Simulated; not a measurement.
# ReBr6K2, PBE: a self-consistent calculation at fixed positions

Program: an electronic-structure code (development build), plane waves with its own PAW datasets. The cell matches entry 4124686 of the Crystallography Open Database, at 1.000 times its volume per atom.

## Input

Lengths are in Å, energies in eV and positions fractional. Keys for the starting density, mixing and convergence are left out.

```yaml
crystal:
  lattice:
    - [0.0, 5.222792, 5.222792]
    - [5.222792, 0.0, 5.222792]
    - [5.222792, 5.222792, 0.0]
  atoms:
    - { symbol: Re, position: [0.0, 0.0, 0.0] }
    - { symbol: Br, position: [0.761, 0.239, 0.239] }
    - { symbol: Br, position: [0.239, 0.761, 0.239] }
    - { symbol: Br, position: [0.239, 0.761, 0.761] }
    - { symbol: Br, position: [0.761, 0.239, 0.761] }
    - { symbol: Br, position: [0.239, 0.239, 0.761] }
    - { symbol: Br, position: [0.761, 0.761, 0.239] }
    - { symbol: K, position: [0.25, 0.25, 0.25] }
    - { symbol: K, position: [0.75, 0.75, 0.75] }
kpoints:
  mp_grid: { grid: [3, 3, 3], shift: [0.0, 0.0, 0.0] }
magnetization:
  spin_polarized: false
scf:
  occupations: { method: fermi_dirac }
  lower_state_search: "off"
hamiltonian:
  pseudopotentials: { kind: paw }
  xc: pbe
basis:
  ecutwfc: 420
```

## Result

- Free energy: -30651.0176 eV per cell, -3405.6686 eV per atom (its zero depends on the PAW datasets)
- Energy extrapolated to zero smearing: -30650.8753 eV per cell
- Valence electrons: 75
- k-points at the start of the run: 4
- Spin: not polarised

Electrons near each atom are the smooth valence density's integral over a sphere (radii in Å: Re 1.40, Br 1.40, K 1.40). The spheres may overlap, only waves up to 11 Å⁻¹ are summed, and the values aren't ionic charges.

| Atom | Electrons |
|---|---|
| Re 1 | 13.56 |
| Br 2 | 6.12 |
| Br 3 | 6.12 |
| Br 4 | 6.12 |
| Br 5 | 6.12 |
| Br 6 | 6.12 |
| Br 7 | 6.12 |
| K 8 | 7.78 |
| K 9 | 7.78 |

Long-wave Fourier components of the smooth valence density, as its integral over the cell times exp(-iG·r), in electrons:

| h k l | d, Å | Re | Im |
|---|---|---|---|
| 0 0 1 | 6.031 | 15.0 | 0.00 |
| 0 1 0 | 6.031 | 15.0 | 0.00 |
| 1 0 0 | 6.031 | 15.0 | 0.00 |
| 1 1 1 | 6.031 | 15.0 | 0.00 |
| 0 1 1 | 5.223 | 8.46 | 0.00 |
| 1 0 1 | 5.223 | 8.46 | 0.00 |
| 1 1 0 | 5.223 | 8.46 | 0.00 |
| 0 1 -1 | 3.693 | 13.8 | 0.00 |
| 1 0 -1 | 3.693 | 13.8 | 0.00 |
| 1 1 2 | 3.693 | 13.8 | 0.00 |
| 1 2 1 | 3.693 | 13.8 | 0.00 |
| 1 -1 0 | 3.693 | 13.8 | 0.00 |
| 2 1 1 | 3.693 | 13.8 | 0.00 |
| 0 1 2 | 3.150 | 8.13 | 0.00 |

This state isn't known to be the ground state.
